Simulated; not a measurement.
# CrAsO4, r2SCAN +U: a self-consistent calculation at fixed positions

Program: an electronic-structure code (development build), plane waves with its own PAW datasets. The cell is a known structure type with other elements put in, then strained and with its atoms displaced. It was generated, and needn't be a real material.

## Input

Lengths are in Å, energies in eV and positions fractional. Keys for the starting density, mixing and convergence are left out.

```yaml
crystal:
  lattice:
    - [-2.4121, 2.393431, 3.239726]
    - [2.390171, -2.399748, 3.228205]
    - [2.401949, 2.389597, -3.244387]
  atoms:
    - { symbol: Cr, position: [0.997724, 0.02245, 0.02698] }
    - { symbol: As, position: [0.251971, 0.747072, 0.502592] }
    - { symbol: O, position: [0.388569, 0.358737, 0.51397] }
    - { symbol: O, position: [0.623653, 0.148061, 0.013596] }
    - { symbol: O, position: [0.852298, 0.906063, 0.507215] }
    - { symbol: O, position: [0.091664, 0.576573, 0.918848] }
kpoints:
  mp_grid: { grid: [5, 5, 5], shift: [0.0, 0.5, 0.0] }
magnetization:
  spin_polarized: true
scf:
  occupations: { method: fermi_dirac }
hamiltonian:
  pseudopotentials: { kind: paw }
  xc: r2scan
  hubbard:
    projectors: all-electron-ortho-atomic
    sites: [{ species: Cr, l: d, u_eff: 4.31 }]
basis:
  ecutwfc: 500
```

## Result

- Free energy: -10512.6415 eV per cell, -1752.1069 eV per atom (its zero depends on the PAW datasets)
- Energy extrapolated to zero smearing: -10512.6183 eV per cell
- Valence electrons: 53
- k-points at the start of the run: 63
- Spin: collinear
- Total spin moment of the cell: about 2.9 μB

Electrons near each atom are the smooth valence density's integral over a sphere (radii in Å: Cr 1.40, As 1.40, O 0.95). The spheres may overlap, only waves up to 11 Å⁻¹ are summed, and the values aren't ionic charges. The spin moments are the program's own, from other spheres that don't overlap.

| Atom | Electrons | Spin moment, μB |
|---|---|---|
| Cr 1 | 14.02 | 2.31 |
| As 2 | 14.15 | 0.03 |
| O 3 | 5.61 | -0.07 |
| O 4 | 5.63 | 0.00 |
| O 5 | 5.52 | -0.09 |
| O 6 | 5.47 | 0.00 |

Eigenvalues of the Hubbard occupation matrices (spin up; spin down):

- Cr 1 3d: 0.29 0.35 0.93 0.97 0.97; 0.07 0.08 0.13 0.16 0.23

Long-wave Fourier components of the smooth valence density, as its integral over the cell times exp(-iG·r), in electrons:

| h k l | d, Å | Re | Im |
|---|---|---|---|
| 1 0 -1 | 3.863 | 9.43 | 11.2 |
| 0 1 -1 | 3.849 | 10.2 | -9.24 |
| 1 0 0 | 3.842 | 10.1 | -9.42 |
| 0 1 0 | 3.838 | 9.65 | 6.82 |
| 1 -1 0 | 3.393 | -0.96 | 2.26 |
| 0 0 1 | 3.378 | -1.20 | 1.03 |
| 1 1 -1 | 3.234 | 0.02 | 0.18 |
| 1 -1 -1 | 2.396 | 2.01 | 2.61 |
| 1 -1 1 | 2.392 | 2.06 | -2.26 |
| 2 0 -1 | 2.345 | 16.9 | -12.8 |
| 1 1 -2 | 2.343 | 16.7 | 15.9 |
| 0 2 -1 | 2.337 | 15.4 | -14.4 |
| 1 1 0 | 2.329 | 14.7 | 13.0 |
| 2 -1 -1 | 2.040 | 9.23 | -5.22 |

This state isn't known to be the ground state.
